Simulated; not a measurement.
# Sr2F2Na2S4, a composed functional: a self-consistent calculation at fixed positions

Program: an electronic-structure code (development build), plane waves with its own PAW datasets. The cell is a known structure type with other elements put in, then strained and with its atoms displaced. It was generated, and needn't be a real material.

## Input

Lengths are in Å, energies in eV and positions fractional. Keys for the starting density, mixing and convergence are left out.

```yaml
crystal:
  lattice:
    - [3.955053, -0.001719, 0.009739]
    - [-0.001719, 3.949801, 0.011028]
    - [0.032981, 0.037348, 13.294743]
  atoms:
    - { symbol: Sr, position: [0.243331, 0.242186, 0.111371] }
    - { symbol: Sr, position: [0.702736, 0.723668, 0.899209] }
    - { symbol: F, position: [0.718703, 0.232102, 0.999955] }
    - { symbol: F, position: [0.253304, 0.758806, 0.993385] }
    - { symbol: Na, position: [0.249459, 0.256483, 0.625563] }
    - { symbol: Na, position: [0.73244, 0.780041, 0.355183] }
    - { symbol: S, position: [0.222779, 0.274382, 0.381191] }
    - { symbol: S, position: [0.777612, 0.77223, 0.623812] }
    - { symbol: S, position: [0.2578, 0.301389, 0.810324] }
    - { symbol: S, position: [0.748895, 0.730835, 0.182811] }
kpoints:
  mp_grid: { grid: [5, 5, 2], shift: [0.5, 0.0, 0.0] }
magnetization:
  spin_polarized: false
scf:
  occupations: { method: fermi_dirac }
  lower_state_search: "off"
hamiltonian:
  pseudopotentials: { kind: paw }
  xc: { exchange: r2scan, correlation: pbe }
total_charge: -1
basis:
  ecutwfc: 500
```

## Result

- Free energy: -15335.3052 eV per cell, -1533.5305 eV per atom (its zero depends on the PAW datasets)
- Energy extrapolated to zero smearing: -15335.1216 eV per cell
- Valence electrons: 77
- k-points at the start of the run: 26
- Spin: not polarised

Electrons near each atom are the smooth valence density's integral over a sphere (radii in Å: Sr 1.40, F 0.96, Na 1.40, S 1.32). The spheres may overlap, only waves up to 11 Å⁻¹ are summed, and the values aren't ionic charges.

| Atom | Electrons |
|---|---|
| Sr 1 | 8.11 |
| Sr 2 | 8.23 |
| F 3 | 6.81 |
| F 4 | 6.82 |
| Na 5 | 8.42 |
| Na 6 | 8.50 |
| S 7 | 5.13 |
| S 8 | 5.10 |
| S 9 | 5.31 |
| S 10 | 5.41 |

Long-wave Fourier components of the smooth valence density, as its integral over the cell times exp(-iG·r), in electrons:

| h k l | d, Å | Re | Im |
|---|---|---|---|
| 0 0 1 | 13.294 | 13.3 | -0.68 |
| 0 0 2 | 6.647 | 8.39 | -0.28 |
| 0 0 3 | 4.431 | 17.1 | 2.86 |
| 1 0 0 | 3.955 | -2.56 | -0.39 |
| 0 1 0 | 3.950 | -0.36 | 0.04 |
| 1 0 1 | 3.796 | 2.81 | 0.22 |
| 0 1 1 | 3.792 | 4.23 | -0.71 |
| 1 0 -1 | 3.786 | -8.92 | 1.56 |
| 0 1 -1 | 3.780 | -5.71 | 3.26 |
| 1 0 2 | 3.406 | -13.7 | -3.76 |
| 0 1 2 | 3.404 | -12.1 | -1.96 |
| 1 0 -2 | 3.392 | 11.1 | 1.45 |
| 0 1 -2 | 3.387 | 14.9 | -0.21 |
| 0 0 4 | 3.324 | -17.0 | -0.58 |

This state isn't known to be the ground state.
